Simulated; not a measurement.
# F10Ag2B2, a composed functional: a self-consistent calculation at fixed positions

Program: an electronic-structure code (development build), plane waves with its own PAW datasets. The cell is strained, with displaced atoms. It was generated, and needn't be a real material.

## Input

Lengths are in Å, energies in eV and positions fractional. Keys for the starting density, mixing and convergence are left out.

```yaml
crystal:
  lattice:
    - [6.639991, -0.013349, -0.346708]
    - [-0.013349, 6.700824, -0.100659]
    - [-0.207606, -0.060274, 4.07991]
  atoms:
    - { symbol: F, position: [0.317879, 0.593016, 0.202849] }
    - { symbol: F, position: [0.905174, 0.315579, 0.194153] }
    - { symbol: F, position: [0.179888, 0.910823, 0.194439] }
    - { symbol: F, position: [0.581781, 0.184055, 0.198682] }
    - { symbol: F, position: [0.686893, 0.40486, 0.795094] }
    - { symbol: F, position: [0.094876, 0.680206, 0.797271] }
    - { symbol: F, position: [0.813071, 0.092213, 0.80986] }
    - { symbol: F, position: [0.411869, 0.822207, 0.792745] }
    - { symbol: F, position: [0.251379, 0.245707, 0.698623] }
    - { symbol: F, position: [0.751193, 0.740119, 0.295138] }
    - { symbol: Ag, position: [0.251628, 0.246912, 0.193285] }
    - { symbol: Ag, position: [0.748382, 0.750768, 0.805948] }
    - { symbol: B, position: [0.246246, 0.753814, 0.988991] }
    - { symbol: B, position: [0.751552, 0.25137, 0.010756] }
kpoints:
  mp_grid: { grid: [3, 3, 5], shift: [0.0, 0.0, 0.0] }
magnetization:
  spin_polarized: false
scf:
  occupations: { method: fermi_dirac, width: 0.073 }
  lower_state_search: "off"
hamiltonian:
  pseudopotentials: { kind: paw }
  xc: { exchange: r2scan, correlation: pbe }
basis:
  ecutwfc: 500
```

## Result

- Free energy: -23620.5405 eV per cell, -1687.1815 eV per atom (its zero depends on the PAW datasets)
- Energy extrapolated to zero smearing: -23620.5076 eV per cell
- Valence electrons: 114
- k-points at the start of the run: 23
- Spin: not polarised

Electrons near each atom are the smooth valence density's integral over a sphere (radii in Å: F 0.96, Ag 1.40, B 1.15). The spheres may overlap, only waves up to 11 Å⁻¹ are summed, and the values aren't ionic charges.

| Atom | Electrons |
|---|---|
| F 1 | 6.84 |
| F 2 | 6.98 |
| F 3 | 6.85 |
| F 4 | 6.81 |
| F 5 | 6.87 |
| F 6 | 6.95 |
| F 7 | 6.87 |
| F 8 | 6.81 |
| F 9 | 6.71 |
| F 10 | 6.71 |
| Ag 11 | 17.84 |
| Ag 12 | 17.83 |
| B 13 | 5.85 |
| B 14 | 6.29 |

Long-wave Fourier components of the smooth valence density, as its integral over the cell times exp(-iG·r), in electrons:

| h k l | d, Å | Re | Im |
|---|---|---|---|
| 0 1 0 | 6.699 | 0.48 | -0.38 |
| 1 0 0 | 6.614 | -0.71 | -0.03 |
| 1 -1 0 | 4.721 | 14.7 | -1.26 |
| 1 1 0 | 4.691 | -15.4 | -0.64 |
| 0 0 1 | 4.062 | 25.0 | 0.13 |
| 1 0 -1 | 3.632 | 23.6 | 0.64 |
| 0 1 -1 | 3.521 | 23.7 | -0.85 |
| 0 1 1 | 3.428 | -21.8 | -0.22 |
| 0 2 0 | 3.349 | -46.6 | -1.29 |
| 1 0 1 | 3.313 | -21.6 | 0.48 |
| 2 0 0 | 3.307 | -46.2 | 0.28 |
| 1 1 -1 | 3.225 | 3.63 | 0.40 |
| 1 -1 -1 | 3.162 | -2.46 | 1.24 |
| 1 -1 1 | 3.003 | -4.36 | -0.85 |

This state isn't known to be the ground state.
